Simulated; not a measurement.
# FeC2N2S2ScRh3B, a composed functional: a self-consistent calculation at fixed positions

Program: an electronic-structure code (development build), plane waves with its own PAW datasets. The cell is a stack of two films. It was generated, and needn't be a real material.

## Input

Lengths are in Å, energies in eV and positions fractional. Keys for the starting density, mixing and convergence are left out.

```yaml
crystal:
  lattice:
    - [3.921805, -0.031014, -0.002874]
    - [0.040636, -5.184291, -0.016838]
    - [-0.007066, 0.031591, 9.697927]
  atoms:
    - { symbol: Fe, position: [0.838711, 0.851365, 0.38004], spin: 4.0 }
    - { symbol: C, position: [0.881886, 0.534026, 0.087814] }
    - { symbol: C, position: [0.386873, 0.95993, 0.073045] }
    - { symbol: "N", position: [0.892647, 0.612751, 0.209189] }
    - { symbol: "N", position: [0.889167, 0.105358, 0.555452] }
    - { symbol: S, position: [0.382574, 0.636469, 0.509593] }
    - { symbol: S, position: [0.386, 0.061224, 0.237058] }
    - { symbol: Sc, position: [0.819319, 0.339001, 0.709616] }
    - { symbol: Rh, position: [0.323349, 0.834855, 0.706041], spin: 1.0 }
    - { symbol: Rh, position: [0.336595, 0.346046, 0.88611], spin: 1.0 }
    - { symbol: Rh, position: [0.833483, 0.83661, 0.880107], spin: 1.0 }
    - { symbol: B, position: [0.311627, 0.839289, 0.895302] }
kpoints:
  mp_grid: { grid: [5, 4, 2], shift: [0.0, 0.5, 0.0] }
magnetization:
  spin_polarized: true
scf:
  occupations: { method: fermi_dirac }
hamiltonian:
  pseudopotentials: { kind: paw }
  xc:
    exchange: { pbe: { weight: 1.0, kappa: 0.684, mu: 0.2192 } }
    correlation: { pbe: { weight: 1.0, beta: 0.0454 } }
basis:
  ecutwfc: 420
```

## Result

- Free energy: -29076.1218 eV per cell, -2423.0101 eV per atom (its zero depends on the PAW datasets)
- Energy extrapolated to zero smearing: -29075.9556 eV per cell
- Valence electrons: 111
- k-points at the start of the run: 20
- Spin: collinear
- Total spin moment of the cell: about 3.5 μB

Electrons near each atom are the smooth valence density's integral over a sphere (radii in Å: Fe 1.40, C 1.06, N 1.02, S 1.32, Sc 1.40, Rh 1.40, B 1.15). The spheres may overlap, only waves up to 11 Å⁻¹ are summed, and the values aren't ionic charges. The spin moments are the program's own, from other spheres that don't overlap.

| Atom | Electrons | Spin moment, μB |
|---|---|---|
| Fe 1 | 15.23 | 2.98 |
| C 2 | 4.16 | 0.01 |
| C 3 | 3.63 | -0.01 |
| N 4 | 5.15 | 0.01 |
| N 5 | 4.57 | 0.00 |
| S 6 | 5.38 | 0.03 |
| S 7 | 5.52 | 0.01 |
| Sc 8 | 9.86 | 0.02 |
| Rh 9 | 16.63 | -0.03 |
| Rh 10 | 16.00 | 0.03 |
| Rh 11 | 16.54 | 0.01 |
| B 12 | 3.64 | 0.01 |

Long-wave Fourier components of the smooth valence density, as its integral over the cell times exp(-iG·r), in electrons:

| h k l | d, Å | Re | Im |
|---|---|---|---|
| 0 0 1 | 9.698 | 6.22 | 26.5 |
| 0 1 0 | 5.184 | 12.7 | 21.8 |
| 0 0 2 | 4.849 | -12.2 | 20.8 |
| 0 1 -1 | 4.584 | -11.0 | -4.75 |
| 0 1 1 | 4.559 | -3.63 | -8.73 |
| 1 0 0 | 3.921 | 4.09 | 5.04 |
| 1 0 -1 | 3.637 | -16.3 | -0.63 |
| 1 0 1 | 3.634 | 6.88 | -14.2 |
| 0 1 -2 | 3.553 | 6.75 | -8.60 |
| 0 1 2 | 3.530 | -10.0 | 2.71 |
| 0 0 3 | 3.233 | -1.45 | 2.06 |
| 1 1 0 | 3.151 | -6.76 | 10.6 |
| 1 -1 0 | 3.104 | 10.0 | -2.51 |
| 1 0 -2 | 3.051 | 9.70 | -1.62 |

This state isn't known to be the ground state.
